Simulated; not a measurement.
# Cs2Au2Br6, HSE06: a self-consistent calculation at fixed positions

Program: an electronic-structure code (development build), plane waves with its own PAW datasets. The cell is a known structure type with other elements put in, then strained and with its atoms displaced. It was generated, and needn't be a real material.

## Input

Lengths are in Å, energies in eV and positions fractional. Keys for the starting density, mixing and convergence are left out.

```yaml
crystal:
  lattice:
    - [-0.079144, 5.363121, 5.392586]
    - [5.289871, -0.02435, 5.337792]
    - [5.35296, 5.371416, -0.08744]
  atoms:
    - { symbol: Cs, position: [0.254073, 0.244569, 0.245522] }
    - { symbol: Cs, position: [0.764825, 0.748341, 0.740739] }
    - { symbol: Au, position: [0.501774, 0.502181, 0.49982] }
    - { symbol: Au, position: [0.995714, 0.002375, 0.00259] }
    - { symbol: Br, position: [0.768058, 0.24666, 0.229246] }
    - { symbol: Br, position: [0.251546, 0.742704, 0.246182] }
    - { symbol: Br, position: [0.242291, 0.771257, 0.754327] }
    - { symbol: Br, position: [0.762613, 0.228948, 0.760225] }
    - { symbol: Br, position: [0.242308, 0.241017, 0.762244] }
    - { symbol: Br, position: [0.763298, 0.770893, 0.240817] }
kpoints:
  mp_grid: { grid: [2, 2, 2], shift: [0, 0, 0] }
magnetization:
  spin_polarized: false
scf:
  occupations: { method: gaussian, width: 0.0402 }
hamiltonian:
  pseudopotentials: { kind: paw }
  xc: hse06
basis:
  ecutwfc: 420
```

## Result

The hybrid ran on the mesh above. Its free energy and density were then corrected to a 3×3×3 mesh, by adding the change that a PBE run showed between the two meshes.

- Free energy: -54374.2383 eV per cell, -5437.4238 eV per atom (its zero depends on the PAW datasets)
- Valence electrons: 98
- k-points at the start of the run: 8
- Spin: not polarised

Electrons near each atom are the smooth valence density's integral over a sphere (radii in Å: Cs 1.40, Au 1.40, Br 1.40). The spheres may overlap, only waves up to 11 Å⁻¹ are summed, and the values aren't ionic charges.

| Atom | Electrons |
|---|---|
| Cs 1 | 6.69 |
| Cs 2 | 6.69 |
| Au 3 | 17.63 |
| Au 4 | 17.88 |
| Br 5 | 6.11 |
| Br 6 | 6.10 |
| Br 7 | 6.10 |
| Br 8 | 6.12 |
| Br 9 | 6.08 |
| Br 10 | 6.12 |

Long-wave Fourier components of the smooth valence density, as its integral over the cell times exp(-iG·r), in electrons:

| h k l | d, Å | Re | Im |
|---|---|---|---|
| 0 0 1 | 6.276 | 1.93 | -0.26 |
| 1 0 0 | 6.264 | 2.48 | 0.53 |
| 0 1 0 | 6.179 | 2.54 | -0.06 |
| 1 1 1 | 6.142 | 1.85 | 0.22 |
| 1 1 0 | 5.407 | 30.7 | 0.36 |
| 1 0 1 | 5.379 | 30.5 | 0.81 |
| 0 1 1 | 5.360 | 30.7 | -1.22 |
| 1 0 -1 | 3.858 | 28.6 | 0.07 |
| 0 1 -1 | 3.825 | 28.4 | -1.91 |
| 1 -1 0 | 3.803 | 28.3 | 0.95 |
| 2 1 1 | 3.802 | 28.2 | -0.37 |
| 1 1 2 | 3.791 | 28.2 | -0.91 |
| 1 2 1 | 3.757 | 28.2 | 1.91 |
| 1 1 -1 | 3.285 | -0.27 | 0.66 |

This state isn't known to be the ground state.
